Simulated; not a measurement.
# C6N2H12, r2SCAN: a self-consistent calculation at fixed positions

Program: an electronic-structure code (development build), plane waves with its own PAW datasets. The system is an isolated atom, molecule or cluster in a periodic box.

## Input

Lengths are in Å, energies in eV and positions fractional. Keys for the starting density, mixing and convergence are left out.

```yaml
crystal:
  lattice:
    - [13.40782, 0.0, 0.0]
    - [0.0, 15.359091, 0.0]
    - [0.0, 0.0, 15.247836]
  atoms:
    - { symbol: C, position: [0.470261465, 0.411464958, 0.591770717] }
    - { symbol: "N", position: [0.477459005, 0.496910311, 0.604105556] }
    - { symbol: C, position: [0.575724781, 0.524328874, 0.626031438] }
    - { symbol: "N", position: [0.531603819, 0.374398381, 0.526228915] }
    - { symbol: C, position: [0.475047809, 0.363811801, 0.450895366] }
    - { symbol: C, position: [0.469820241, 0.547846313, 0.509969731] }
    - { symbol: C, position: [0.455056094, 0.582277855, 0.447410953] }
    - { symbol: C, position: [0.42873898, 0.616436161, 0.362221261] }
    - { symbol: H, position: [0.399452296, 0.392418531, 0.580291379] }
    - { symbol: H, position: [0.493044335, 0.379070072, 0.646251806] }
    - { symbol: H, position: [0.64149565, 0.508128832, 0.573484243] }
    - { symbol: H, position: [0.591280851, 0.581480382, 0.64003874] }
    - { symbol: H, position: [0.594438743, 0.491696177, 0.684757767] }
    - { symbol: H, position: [0.561372814, 0.312958757, 0.544061335] }
    - { symbol: H, position: [0.434873599, 0.411466354, 0.425914996] }
    - { symbol: H, position: [0.534612603, 0.321278968, 0.396415266] }
    - { symbol: H, position: [0.418229474, 0.315638956, 0.458171002] }
    - { symbol: H, position: [0.35850435, 0.644854254, 0.364813701] }
    - { symbol: H, position: [0.449181227, 0.57974712, 0.315242233] }
    - { symbol: H, position: [0.474961043, 0.687041243, 0.358518911] }
kpoints:
  mp_grid: { grid: [1, 1, 1], shift: [0.0, 0.0, 0.0] }
magnetization:
  spin_polarized: false
scf:
  occupations: { method: fixed }
  lower_state_search: "off"
hamiltonian:
  pseudopotentials: { kind: paw }
  xc: r2scan
basis:
  ecutwfc: 500
```

## Result

- Free energy: -2464.7188 eV per cell, -123.2359 eV per atom (its zero depends on the PAW datasets)
- Valence electrons: 46
- k-points at the start of the run: 1
- Spin: not polarised

Electrons near each atom are the smooth valence density's integral over a sphere (radii in Å: C 1.06, N 1.02, H 0.66). The spheres may overlap, only waves up to 11 Å⁻¹ are summed, and the values aren't ionic charges.

| Atom | Electrons |
|---|---|
| C 1 | 5.43 |
| N 2 | 5.53 |
| C 3 | 4.91 |
| N 4 | 5.66 |
| C 5 | 4.82 |
| C 6 | 4.67 |
| C 7 | 4.95 |
| C 8 | 4.78 |
| H 9 | 1.01 |
| H 10 | 1.00 |
| H 11 | 0.75 |
| H 12 | 1.13 |
| H 13 | 0.94 |
| H 14 | 0.90 |
| H 15 | 1.03 |
| H 16 | 0.67 |
| H 17 | 0.93 |
| H 18 | 0.94 |
| H 19 | 1.07 |
| H 20 | 0.71 |

Long-wave Fourier components of the smooth valence density, as its integral over the cell times exp(-iG·r), in electrons:

| h k l | d, Å | Re | Im |
|---|---|---|---|
| 0 1 0 | 15.359 | -36.5 | -4.11 |
| 0 0 1 | 15.248 | -37.3 | 3.47 |
| 1 0 0 | 13.408 | -41.9 | -3.06 |
| 0 1 1 | 10.821 | 33.6 | 0.10 |
| 0 1 -1 | 10.821 | 25.2 | 10.1 |
| 1 1 0 | 10.101 | 34.8 | 6.22 |
| 1 -1 0 | 10.101 | 31.7 | -2.43 |
| 1 0 1 | 10.069 | 29.8 | -0.60 |
| 1 0 -1 | 10.069 | 38.5 | 5.80 |
| 1 1 1 | 8.421 | -28.2 | -4.27 |
| 1 1 -1 | 8.421 | -27.7 | -9.38 |
| 1 -1 1 | 8.421 | -18.6 | 9.76 |
| 1 -1 -1 | 8.421 | -33.1 | -3.16 |
| 0 2 0 | 7.679 | 15.5 | 3.37 |

This state isn't known to be the ground state.
